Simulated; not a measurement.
# CoKF3, r2SCAN50: a self-consistent calculation at fixed positions

Program: an electronic-structure code (development build), plane waves with its own PAW datasets. The cell is a known structure type with other elements put in, at an estimated volume. It was generated, and needn't be a real material.

## Input

Lengths are in Å, energies in eV and positions fractional. Keys for the starting density, mixing and convergence are left out.

```yaml
crystal:
  lattice:
    - [4.130933, 0.0, 0.0]
    - [0.0, 4.130933, 0.0]
    - [0.0, 0.0, 4.130933]
  atoms:
    - { symbol: Co, position: [0.0, 0.0, 0.0], spin: 3.0 }
    - { symbol: K, position: [0.5, 0.5, 0.5] }
    - { symbol: F, position: [0.5, 0.0, 0.0] }
    - { symbol: F, position: [0.0, 0.5, 0.0] }
    - { symbol: F, position: [0.0, 0.0, 0.5] }
kpoints:
  mp_grid: { grid: [3, 3, 3], shift: [0, 0, 0] }
magnetization:
  spin_polarized: true
scf:
  occupations: { method: fermi_dirac, width: 0.0639 }
hamiltonian:
  pseudopotentials: { kind: paw }
  xc: r2scan50
basis:
  ecutwfc: 500
```

## Result

The hybrid ran on the mesh above. Its free energy and density were then corrected to a 4×4×4 mesh, by adding the change that an r2SCAN run showed between the two meshes.

- Free energy: -9103.0231 eV per cell, -1820.6046 eV per atom (its zero depends on the PAW datasets)
- Valence electrons: 47
- Spin: collinear
- Total spin moment of the cell: about 3.0 μB

Electrons near each atom are the smooth valence density's integral over a sphere (radii in Å: Co 1.39, K 1.40, F 0.96). The spheres may overlap, only waves up to 11 Å⁻¹ are summed, and the values aren't ionic charges. The spin moments are the program's own, from other spheres that don't overlap.

| Atom | Electrons | Spin moment, μB |
|---|---|---|
| Co 1 | 16.18 | 2.74 |
| K 2 | 7.81 | 0.00 |
| F 3 | 6.80 | 0.04 |
| F 4 | 6.80 | 0.04 |
| F 5 | 6.80 | 0.04 |

Long-wave Fourier components of the smooth valence density, as its integral over the cell times exp(-iG·r), in electrons:

| h k l | d, Å | Re | Im |
|---|---|---|---|
| 0 0 1 | 4.131 | 13.9 | 0.00 |
| 0 1 0 | 4.131 | 13.9 | 0.00 |
| 1 0 0 | 4.131 | 13.9 | 0.00 |
| 0 1 1 | 2.921 | 11.7 | 0.00 |
| 0 1 -1 | 2.921 | 11.6 | 0.00 |
| 1 0 1 | 2.921 | 11.6 | 0.00 |
| 1 0 -1 | 2.921 | 11.7 | 0.00 |
| 1 1 0 | 2.921 | 11.6 | 0.00 |
| 1 -1 0 | 2.921 | 11.7 | 0.00 |
| 1 1 1 | 2.385 | -7.29 | 0.00 |
| 1 1 -1 | 2.385 | -7.29 | 0.00 |
| 1 -1 1 | 2.385 | -7.29 | 0.00 |
| 1 -1 -1 | 2.385 | -7.26 | 0.00 |
| 0 0 2 | 2.066 | 25.6 | 0.00 |

This state isn't known to be the ground state. A hybrid can settle in a wrong state on a partly filled d or f shell, so these values are doubtful.
